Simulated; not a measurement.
# Pr2Zn2, PBE: a self-consistent calculation at fixed positions

Program: an electronic-structure code (development build), plane waves with its own PAW datasets. The cell is a known structure type with other elements put in, at an estimated volume. It was generated, and needn't be a real material.

## Input

Lengths are in Å, energies in eV and positions fractional. Keys for the starting density, mixing and convergence are left out.

```yaml
crystal:
  lattice:
    - [3.86903442, 3.86903442, 0.0]
    - [3.86903442, -3.86903442, 0.0]
    - [0.0, 0.0, 3.86903442]
  atoms:
    - { symbol: Pr, position: [0.0, 0.5, 0.5], spin: 2.0 }
    - { symbol: Pr, position: [0.5, 0.0, 0.5], spin: 2.0 }
    - { symbol: Zn, position: [0.0, 0.0, 0.0] }
    - { symbol: Zn, position: [0.5, 0.5, 0.0] }
kpoints:
  mp_grid: { grid: [4, 4, 5], shift: [0.0, 0.0, 0.5] }
magnetization:
  spin_polarized: true
scf:
  occupations: { method: methfessel_paxton, width: 0.0267 }
hamiltonian:
  pseudopotentials: { kind: paw }
  xc: pbe
basis:
  ecutwfc: 420
```

## Result

- Free energy: -20507.9196 eV per cell, -5126.9799 eV per atom (its zero depends on the PAW datasets)
- Energy extrapolated to zero smearing: -20507.9196 eV per cell
- Valence electrons: 50
- k-points at the start of the run: 42 (the crystal's symmetry wasn't imposed)
- Spin: collinear
- Total spin moment of the cell: about 5.3 μB

Electrons near each atom are the smooth valence density's integral over a sphere (radii in Å: Pr 1.40, Zn 1.40). The spheres may overlap, only waves up to 11 Å⁻¹ are summed, and the values aren't ionic charges. The spin moments are the program's own, from other spheres that don't overlap.

| Atom | Electrons | Spin moment, μB |
|---|---|---|
| Pr 1 | 10.34 | 2.40 |
| Pr 2 | 10.34 | 2.40 |
| Zn 3 | 11.08 | 0.04 |
| Zn 4 | 11.08 | 0.04 |

Long-wave Fourier components of the smooth valence density, as its integral over the cell times exp(-iG·r), in electrons:

| h k l | d, Å | Re | Im |
|---|---|---|---|
| 1 1 0 | 3.869 | 4.07 | 0.00 |
| 0 0 1 | 3.869 | 4.03 | 0.00 |
| 1 -1 0 | 3.869 | 4.07 | 0.00 |
| 0 2 0 | 2.736 | 25.7 | 0.00 |
| 1 1 1 | 2.736 | 25.8 | 0.00 |
| 1 1 -1 | 2.736 | 25.7 | 0.00 |
| 1 -1 1 | 2.736 | 25.8 | 0.00 |
| 1 -1 -1 | 2.736 | 25.7 | 0.00 |
| 2 0 0 | 2.736 | 25.7 | 0.00 |
| 2 0 1 | 2.234 | 6.92 | 0.00 |
| 2 0 -1 | 2.234 | 6.92 | 0.00 |
| 0 2 1 | 2.234 | 6.94 | 0.00 |
| 0 2 -1 | 2.234 | 6.94 | 0.00 |
| 2 2 0 | 1.935 | 17.0 | 0.00 |

This state isn't known to be the ground state. An open f shell has many self-consistent states, and a run often ends in a higher one.
